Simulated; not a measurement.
# Hg2Tl, a composed functional: a self-consistent calculation at fixed positions

Program: an electronic-structure code (development build), plane waves with its own PAW datasets. The cell is a known structure type with other elements put in, at an estimated volume, with no exact symmetry. It was generated, and needn't be a real material.

## Input

Lengths are in Å, energies in eV and positions fractional. Keys for the starting density, mixing and convergence are left out.

```yaml
crystal:
  lattice:
    - [3.27129519, 0.0648635, 0.11759355]
    - [0.0648635, 3.47110448, 0.13787735]
    - [0.24262407, 0.28447533, 6.96744339]
  atoms:
    - { symbol: Hg, position: [0.507638, 0.523495, 0.283499] }
    - { symbol: Hg, position: [0.569335, 0.522546, 0.688015] }
    - { symbol: Tl, position: [0.994761, 0.95946, 0.011999] }
kpoints:
  mp_grid: { grid: [6, 5, 3], shift: [0.0, 0.5, 0.0] }
magnetization:
  spin_polarized: false
scf:
  occupations: { method: fermi_dirac }
  lower_state_search: "off"
hamiltonian:
  pseudopotentials: { kind: paw }
  xc: { exchange: pbe, correlation: lda }
basis:
  ecutwfc: 420
```

## Result

- Free energy: -39355.4630 eV per cell, -13118.4877 eV per atom (its zero depends on the PAW datasets)
- Energy extrapolated to zero smearing: -39355.4427 eV per cell
- Valence electrons: 53
- k-points at the start of the run: 46
- Spin: not polarised

Electrons near each atom are the smooth valence density's integral over a sphere (radii in Å: Hg 1.40, Tl 1.40). The spheres may overlap, only waves up to 11 Å⁻¹ are summed, and the values aren't ionic charges.

| Atom | Electrons |
|---|---|
| Hg 1 | 18.66 |
| Hg 2 | 18.58 |
| Tl 3 | 11.38 |

Long-wave Fourier components of the smooth valence density, as its integral over the cell times exp(-iG·r), in electrons:

| h k l | d, Å | Re | Im |
|---|---|---|---|
| 0 0 1 | 6.938 | 0.61 | -1.79 |
| 0 0 2 | 3.469 | -14.8 | -5.30 |
| 0 1 0 | 3.461 | -19.9 | 6.01 |
| 1 0 0 | 3.264 | -18.0 | 6.53 |
| 0 1 1 | 3.199 | 15.1 | 0.87 |
| 1 0 1 | 3.034 | 9.63 | -0.71 |
| 0 1 -1 | 3.004 | 13.7 | 0.54 |
| 1 0 -1 | 2.878 | 17.4 | -3.01 |
| 0 1 2 | 2.552 | 23.4 | 1.21 |
| 1 0 2 | 2.463 | 24.3 | -1.81 |
| 1 1 0 | 2.416 | 23.4 | -6.00 |
| 1 1 1 | 2.360 | 2.93 | 1.70 |
| 0 1 -2 | 2.359 | 20.1 | -3.19 |
| 1 -1 0 | 2.335 | 23.8 | -2.94 |

This state isn't known to be the ground state.
